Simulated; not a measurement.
# Cu2Ga2S4, PBEsol with spin-orbit coupling: a self-consistent calculation at fixed positions

Program: an electronic-structure code (development build), plane waves with its own PAW datasets. The cell is strained, with displaced atoms. It was generated, and needn't be a real material.

## Input

Lengths are in Å, energies in eV and positions fractional. Keys for the starting density, mixing and convergence are left out.

```yaml
crystal:
  lattice:
    - [-0.011178, 5.333788, 0.011101]
    - [5.373856, -0.011178, 0.004218]
    - [2.677209, 2.650434, -5.248445]
  atoms:
    - { symbol: Cu, position: [0.00269, 0.000442, 0.002949], spin: 1, spin_axis: [0.41439, 0.41025, -0.81239] }
    - { symbol: Cu, position: [0.748697, 0.244423, 0.501199], spin: 1, spin_axis: [0.41439, 0.41025, -0.81239] }
    - { symbol: Ga, position: [0.498032, 0.505697, 0.012898] }
    - { symbol: Ga, position: [0.253977, 0.754892, 0.493315] }
    - { symbol: S, position: [0.362793, 0.406975, 0.742637] }
    - { symbol: S, position: [0.587495, 0.116317, 0.25839] }
    - { symbol: S, position: [0.892007, 0.862093, 0.755597] }
    - { symbol: S, position: [0.145491, 0.61702, 0.264585] }
kpoints:
  mp_grid: { grid: [4, 4, 4], shift: [0.5, 0.5, 0.5] }
magnetization:
  noncollinear: true
  spin_orbit: true
scf:
  occupations: { method: fermi_dirac }
hamiltonian:
  pseudopotentials: { kind: paw_fr }
  xc: pbesol
basis:
  ecutwfc: 420
```

## Result

- Free energy: -24208.4794 eV per cell, -3026.0599 eV per atom (its zero depends on the PAW datasets)
- Energy extrapolated to zero smearing: -24208.4793 eV per cell
- Valence electrons: 88
- k-points at the start of the run: 64
- Spin: spinor wavefunctions, with every site's spin moment under 0.01 μB

Electrons near each atom are the smooth valence density's integral over a sphere (radii in Å: Cu 1.40, Ga 1.40, S 1.32). The spheres may overlap, only waves up to 11 Å⁻¹ are summed, and the values aren't ionic charges.

| Atom | Electrons |
|---|---|
| Cu 1 | 18.63 |
| Cu 2 | 18.56 |
| Ga 3 | 12.41 |
| Ga 4 | 12.81 |
| S 5 | 5.46 |
| S 6 | 5.54 |
| S 7 | 5.45 |
| S 8 | 5.54 |

Long-wave Fourier components of the smooth valence density, as the integral over the cell of the density times exp(-iG·r), in electrons:

| h k l | d, Å | Re | Im |
|---|---|---|---|
| 0 0 1 | 5.256 | -0.76 | -1.51 |
| 0 1 0 | 4.788 | 6.16 | -4.74 |
| 0 1 1 | 4.782 | 5.24 | 6.20 |
| 1 0 0 | 4.764 | 5.11 | 3.85 |
| 1 0 1 | 4.748 | 5.49 | -3.82 |
| 1 -1 0 | 3.793 | -0.12 | 0.94 |
| 1 1 1 | 3.778 | -0.21 | -1.35 |
| 1 -1 -1 | 3.079 | 48.3 | -10.1 |
| 1 1 0 | 3.074 | 47.5 | 10.4 |
| 1 -1 1 | 3.073 | 47.8 | 9.71 |
| 1 1 2 | 3.062 | 46.9 | -12.5 |
| 0 1 -1 | 2.937 | 5.07 | 5.96 |
| 1 0 -1 | 2.934 | 6.91 | -7.07 |
| 0 1 2 | 2.933 | 5.59 | -4.73 |

This state isn't known to be the ground state.
